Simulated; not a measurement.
# Rb4S6B2, r2SCAN: a self-consistent calculation at fixed positions

Program: an electronic-structure code (development build), plane waves with its own PAW datasets. The cell is a known structure type with other elements put in, at an estimated volume. It was generated, and needn't be a real material.

## Input

Lengths are in Å, energies in eV and positions fractional. Keys for the starting density, mixing and convergence are left out.

```yaml
crystal:
  lattice:
    - [0.0, 6.837341, 0.0]
    - [6.654737, -3.418671, 0.0]
    - [-1.246528, 3.418671, -7.895533]
  atoms:
    - { symbol: Rb, position: [0.8099, 0.4377, 0.8179] }
    - { symbol: Rb, position: [0.1901, 0.5623, 0.1821] }
    - { symbol: S, position: [0.1117, 0.8156, 0.5922] }
    - { symbol: S, position: [0.8883, 0.1844, 0.4078] }
    - { symbol: B, position: [0.1197, 0.054, 0.8146] }
    - { symbol: B, position: [0.8803, 0.946, 0.1854] }
    - { symbol: S, position: [0.2864, 0.0, 0.0] }
    - { symbol: S, position: [0.7136, 0.0, 0.0] }
    - { symbol: Rb, position: [0.586, 0.8029, 0.6309] }
    - { symbol: Rb, position: [0.414, 0.1971, 0.3691] }
    - { symbol: S, position: [0.2984, 0.372, 0.7752] }
    - { symbol: S, position: [0.7016, 0.628, 0.2248] }
kpoints:
  mp_grid: { grid: [3, 3, 3], shift: [0.0, 0.5, 0.0] }
magnetization:
  spin_polarized: false
scf:
  occupations: { method: fermi_dirac, width: 0.0108 }
  lower_state_search: "off"
hamiltonian:
  pseudopotentials: { kind: paw }
  xc: r2scan
basis:
  ecutwfc: 500
```

## Result

- Free energy: -18864.6802 eV per cell, -1572.0567 eV per atom (its zero depends on the PAW datasets)
- Energy extrapolated to zero smearing: -18864.6742 eV per cell
- Valence electrons: 78
- k-points at the start of the run: 10
- Spin: not polarised

Electrons near each atom are the smooth valence density's integral over a sphere (radii in Å: Rb 1.40, S 1.32, B 1.15). The spheres may overlap, only waves up to 11 Å⁻¹ are summed, and the values aren't ionic charges.

| Atom | Electrons |
|---|---|
| Rb 1 | 7.46 |
| Rb 2 | 7.46 |
| S 3 | 5.16 |
| S 4 | 5.16 |
| B 5 | 2.10 |
| B 6 | 2.10 |
| S 7 | 5.01 |
| S 8 | 5.01 |
| Rb 9 | 7.48 |
| Rb 10 | 7.48 |
| S 11 | 5.17 |
| S 12 | 5.17 |

Long-wave Fourier components of the smooth valence density, as its integral over the cell times exp(-iG·r), in electrons:

| h k l | d, Å | Re | Im |
|---|---|---|---|
| 0 0 1 | 7.896 | 1.22 | 0.00 |
| 0 1 0 | 6.573 | 2.91 | 0.00 |
| 1 -1 1 | 5.804 | -1.14 | 0.00 |
| 1 0 0 | 5.804 | -1.14 | 0.00 |
| 1 0 1 | 5.531 | 1.17 | 0.00 |
| 1 -1 0 | 5.531 | 1.17 | 0.00 |
| 0 1 -1 | 5.490 | -0.16 | 0.00 |
| 0 1 1 | 4.704 | -2.89 | 0.00 |
| 1 0 -1 | 4.125 | 3.68 | 0.00 |
| 1 -1 2 | 4.125 | 3.68 | 0.00 |
| 0 0 2 | 3.948 | -7.03 | 0.00 |
| 1 0 2 | 3.841 | -3.54 | 0.00 |
| 1 -1 -1 | 3.841 | -3.54 | 0.00 |
| 1 -2 1 | 3.702 | -5.18 | 0.00 |

This state isn't known to be the ground state.
